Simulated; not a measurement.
# Ru4Cd2, r2SCAN: a self-consistent calculation at fixed positions

Program: an electronic-structure code (development build), plane waves with its own PAW datasets. The cell is a known structure type with other elements put in, at an estimated volume. It was generated, and needn't be a real material.

## Input

Lengths are in Å, energies in eV and positions fractional. Keys for the starting density, mixing and convergence are left out.

```yaml
crystal:
  lattice:
    - [0.0, 3.762734, 3.762734]
    - [3.762734, 0.0, 3.762734]
    - [3.762734, 3.762734, 0.0]
  atoms:
    - { symbol: Ru, position: [0.625, 0.625, 0.625] }
    - { symbol: Ru, position: [0.125, 0.625, 0.625] }
    - { symbol: Ru, position: [0.625, 0.625, 0.125] }
    - { symbol: Ru, position: [0.625, 0.125, 0.625] }
    - { symbol: Cd, position: [0.0, 0.0, 0.0] }
    - { symbol: Cd, position: [0.25, 0.25, 0.25] }
kpoints:
  mp_grid: { grid: [4, 4, 4], shift: [0.0, 0.0, 0.0] }
magnetization:
  spin_polarized: false
scf:
  occupations: { method: methfessel_paxton, width: 0.0126 }
  lower_state_search: "off"
hamiltonian:
  pseudopotentials: { kind: paw }
  xc: r2scan
basis:
  ecutwfc: 500
```

## Result

- Free energy: -40095.7938 eV per cell, -6682.6323 eV per atom (its zero depends on the PAW datasets)
- Energy extrapolated to zero smearing: -40095.7938 eV per cell
- Valence electrons: 104
- k-points at the start of the run: 8
- Spin: not polarised

Electrons near each atom are the smooth valence density's integral over a sphere (radii in Å: Ru 1.40, Cd 1.40). The spheres may overlap, only waves up to 11 Å⁻¹ are summed, and the values aren't ionic charges.

| Atom | Electrons |
|---|---|
| Ru 1 | 15.11 |
| Ru 2 | 15.11 |
| Ru 3 | 15.11 |
| Ru 4 | 15.11 |
| Cd 5 | 18.66 |
| Cd 6 | 18.66 |

Long-wave Fourier components of the smooth valence density, as its integral over the cell times exp(-iG·r), in electrons:

| h k l | d, Å | Re | Im |
|---|---|---|---|
| 1 1 1 | 4.345 | -1.25 | -1.25 |
| 0 0 1 | 4.345 | -1.25 | 1.25 |
| 0 1 0 | 4.345 | -1.25 | 1.25 |
| 1 0 0 | 4.345 | -1.25 | 1.25 |
| 1 1 2 | 2.661 | 24.5 | 0.00 |
| 1 2 1 | 2.661 | 24.5 | 0.00 |
| 1 -1 0 | 2.661 | 24.5 | 0.00 |
| 2 1 1 | 2.661 | 24.5 | 0.00 |
| 0 1 -1 | 2.661 | 24.5 | 0.00 |
| 1 0 -1 | 2.661 | 24.5 | 0.00 |
| 0 2 1 | 2.269 | 20.5 | 20.5 |
| 1 2 2 | 2.269 | 20.5 | -20.5 |
| 2 0 1 | 2.269 | 20.5 | 20.5 |
| 2 1 2 | 2.269 | 20.5 | -20.5 |

This state isn't known to be the ground state.
